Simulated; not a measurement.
# Ga2H, PBE: a self-consistent calculation at fixed positions

Program: an electronic-structure code (development build), plane waves with its own PAW datasets. The cell is a known structure type with other elements put in, then strained and with its atoms displaced. It was generated, and needn't be a real material.

## Input

Lengths are in Å, energies in eV and positions fractional. Keys for the starting density, mixing and convergence are left out.

```yaml
crystal:
  lattice:
    - [2.788159, 0.005911, -0.017662]
    - [0.005911, 2.691761, 0.044021]
    - [-0.03644, 0.090827, 5.721927]
  atoms:
    - { symbol: Ga, position: [0.550495, 0.42887, 0.295535] }
    - { symbol: Ga, position: [0.615873, 0.541871, 0.699377] }
    - { symbol: H, position: [0.015647, 0.003793, 0.993153] }
kpoints:
  mp_grid: { grid: [6, 7, 3], shift: [0.0, 0.5, 0.5] }
magnetization:
  spin_polarized: false
scf:
  occupations: { method: fermi_dirac }
  lower_state_search: "off"
hamiltonian:
  pseudopotentials: { kind: paw }
  xc: pbe
basis:
  ecutwfc: 420
```

## Result

- Free energy: -7580.2081 eV per cell, -2526.7360 eV per atom (its zero depends on the PAW datasets)
- Energy extrapolated to zero smearing: -7580.1879 eV per cell
- Valence electrons: 27
- k-points at the start of the run: 64
- Spin: not polarised

Electrons near each atom are the smooth valence density's integral over a sphere (radii in Å: Ga 1.40, H 0.66). The spheres may overlap, only waves up to 11 Å⁻¹ are summed, and the values aren't ionic charges.

| Atom | Electrons |
|---|---|
| Ga 1 | 11.94 |
| Ga 2 | 11.95 |
| H 3 | 0.52 |

Long-wave Fourier components of the smooth valence density, as its integral over the cell times exp(-iG·r), in electrons:

| h k l | d, Å | Re | Im |
|---|---|---|---|
| 0 0 1 | 5.719 | -5.96 | -0.07 |
| 0 0 2 | 2.860 | -13.8 | -0.41 |
| 1 0 0 | 2.788 | -14.1 | 8.40 |
| 0 1 0 | 2.691 | -15.2 | -1.47 |
| 1 0 -1 | 2.519 | 7.39 | -4.16 |
| 1 0 1 | 2.494 | 1.96 | -0.81 |
| 0 1 1 | 2.466 | -0.24 | -0.08 |
| 0 1 -1 | 2.405 | 10.2 | 0.70 |
| 1 0 -2 | 2.009 | 8.53 | -5.10 |
| 0 1 2 | 1.992 | 13.6 | 1.68 |
| 1 0 2 | 1.984 | 11.5 | -5.95 |
| 1 1 0 | 1.941 | 10.8 | -4.82 |
| 1 -1 0 | 1.932 | 11.2 | -7.69 |
| 0 1 -2 | 1.929 | 8.05 | 0.41 |

This state isn't known to be the ground state.
